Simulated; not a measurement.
# O2Pd2Pt6Lu2, revPBE: a self-consistent calculation at fixed positions

Program: an electronic-structure code (development build), plane waves with its own PAW datasets. The cell is a stack of two films. It was generated, and needn't be a real material.

## Input

Lengths are in Å, energies in eV and positions fractional. Keys for the starting density, mixing and convergence are left out.

```yaml
crystal:
  lattice:
    - [5.693627, -0.013278, 0.013579]
    - [0.008502, -3.61032, -0.003921]
    - [0.023859, 0.010759, 9.834326]
  atoms:
    - { symbol: O, position: [0.58285, 0.270212, 0.209827] }
    - { symbol: O, position: [0.0991, 0.233719, 0.201579] }
    - { symbol: Pd, position: [0.359199, 0.303373, 0.064375] }
    - { symbol: Pd, position: [0.853753, 0.774681, 0.179251] }
    - { symbol: Pt, position: [0.270074, 0.741572, 0.563378] }
    - { symbol: Pt, position: [0.731191, 0.722841, 0.893159] }
    - { symbol: Pt, position: [0.521624, 0.299264, 0.364498] }
    - { symbol: Pt, position: [0.001421, 0.276839, 0.72419] }
    - { symbol: Pt, position: [0.017651, 0.22253, 0.35428] }
    - { symbol: Pt, position: [0.507083, 0.246805, 0.705364] }
    - { symbol: Lu, position: [0.741774, 0.728511, 0.527322] }
    - { symbol: Lu, position: [0.253909, 0.781791, 0.859889] }
kpoints:
  mp_grid: { grid: [3, 5, 2], shift: [0.0, 0.5, 0.0] }
magnetization:
  spin_polarized: false
scf:
  occupations: { method: gaussian, width: 0.0693 }
  lower_state_search: "off"
hamiltonian:
  pseudopotentials: { kind: paw }
  xc: revpbe
basis:
  ecutwfc: 420
```

## Result

- Free energy: -119765.5381 eV per cell, -9980.4615 eV per atom (its zero depends on the PAW datasets)
- Energy extrapolated to zero smearing: -119765.5270 eV per cell
- Valence electrons: 206
- k-points at the start of the run: 16
- Spin: not polarised

Electrons near each atom are the smooth valence density's integral over a sphere (radii in Å: O 0.95, Pd 1.40, Pt 1.40, Lu 1.40). The spheres may overlap, only waves up to 11 Å⁻¹ are summed, and the values aren't ionic charges.

| Atom | Electrons |
|---|---|
| O 1 | 6.17 |
| O 2 | 6.12 |
| Pd 3 | 17.52 |
| Pd 4 | 17.19 |
| Pt 5 | 17.02 |
| Pt 6 | 16.82 |
| Pt 7 | 18.19 |
| Pt 8 | 17.07 |
| Pt 9 | 18.12 |
| Pt 10 | 17.15 |
| Lu 11 | 23.18 |
| Lu 12 | 23.22 |

Long-wave Fourier components of the smooth valence density, as its integral over the cell times exp(-iG·r), in electrons:

| h k l | d, Å | Re | Im |
|---|---|---|---|
| 0 0 1 | 9.834 | -13.4 | 13.3 |
| 1 0 0 | 5.694 | -6.15 | 0.84 |
| 1 0 1 | 4.938 | 13.7 | -22.6 |
| 0 0 2 | 4.917 | -10.5 | 5.56 |
| 1 0 -1 | 4.917 | -16.1 | -8.90 |
| 1 0 2 | 3.730 | -11.9 | 3.38 |
| 1 0 -2 | 3.713 | -19.8 | 0.18 |
| 0 1 0 | 3.610 | -7.55 | 4.26 |
| 0 1 -1 | 3.392 | 28.0 | 3.21 |
| 0 1 1 | 3.387 | -23.6 | 3.56 |
| 0 0 3 | 3.278 | -20.6 | 7.11 |
| 1 1 0 | 3.055 | -9.83 | 6.31 |
| 1 -1 0 | 3.042 | 25.4 | -13.8 |
| 1 1 1 | 2.918 | 12.8 | 21.3 |

This state isn't known to be the ground state.
